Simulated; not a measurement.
# O2NaTl, PBE: a self-consistent calculation at fixed positions

Program: an electronic-structure code (development build), plane waves with its own PAW datasets. The cell is strained, with displaced atoms. It was generated, and needn't be a real material.

## Input

Lengths are in Å, energies in eV and positions fractional. Keys for the starting density, mixing and convergence are left out.

```yaml
crystal:
  lattice:
    - [1.605497, 2.784373, 0.012334]
    - [-1.756195, 2.871379, 0.078766]
    - [-0.058836, -1.798898, 5.622087]
  atoms:
    - { symbol: O, position: [0.227285, 0.258482, 0.763546] }
    - { symbol: O, position: [0.746079, 0.727875, 0.245431] }
    - { symbol: Na, position: [0.523746, 0.488248, 0.49403] }
    - { symbol: Tl, position: [0.993676, 0.989991, 0.994489] }
kpoints:
  mp_grid: { grid: [6, 6, 3], shift: [0.5, 0.5, 0.5] }
magnetization:
  spin_polarized: false
scf:
  occupations: { method: gaussian, width: 0.2476 }
  lower_state_search: "off"
hamiltonian:
  pseudopotentials: { kind: paw }
  xc: pbe
basis:
  ecutwfc: 420
```

## Result

- Free energy: -14064.4834 eV per cell, -3516.1208 eV per atom (its zero depends on the PAW datasets)
- Energy extrapolated to zero smearing: -14064.4834 eV per cell
- Valence electrons: 34
- k-points at the start of the run: 54
- Spin: not polarised

Electrons near each atom are the smooth valence density's integral over a sphere (radii in Å: O 0.95, Na 1.40, Tl 1.40). The spheres may overlap, only waves up to 11 Å⁻¹ are summed, and the values aren't ionic charges.

| Atom | Electrons |
|---|---|
| O 1 | 5.57 |
| O 2 | 5.55 |
| Na 3 | 8.47 |
| Tl 4 | 11.27 |

Long-wave Fourier components of the smooth valence density, as the integral over the cell of the density times exp(-iG·r), in electrons:

| h k l | d, Å | Re | Im |
|---|---|---|---|
| 0 0 1 | 5.647 | 3.10 | 0.02 |
| 0 1 0 | 2.934 | -0.73 | -0.10 |
| 0 0 2 | 2.824 | 4.37 | 1.42 |
| 1 0 0 | 2.776 | 0.45 | 1.26 |
| 1 1 -1 | 2.772 | -0.26 | 1.14 |
| 0 1 -1 | 2.747 | 4.25 | -0.19 |
| 1 1 0 | 2.703 | 4.20 | -0.91 |
| 1 0 -1 | 2.691 | 4.17 | -2.07 |
| 0 1 1 | 2.480 | 19.2 | 1.33 |
| 1 0 1 | 2.330 | 18.1 | 0.12 |
| 1 1 -2 | 2.318 | 17.9 | 0.60 |
| 1 1 1 | 2.202 | -1.75 | 0.79 |
| 1 0 -2 | 2.187 | -2.11 | 0.97 |
| 0 1 -2 | 2.174 | -1.23 | -0.03 |

This state isn't known to be the ground state.
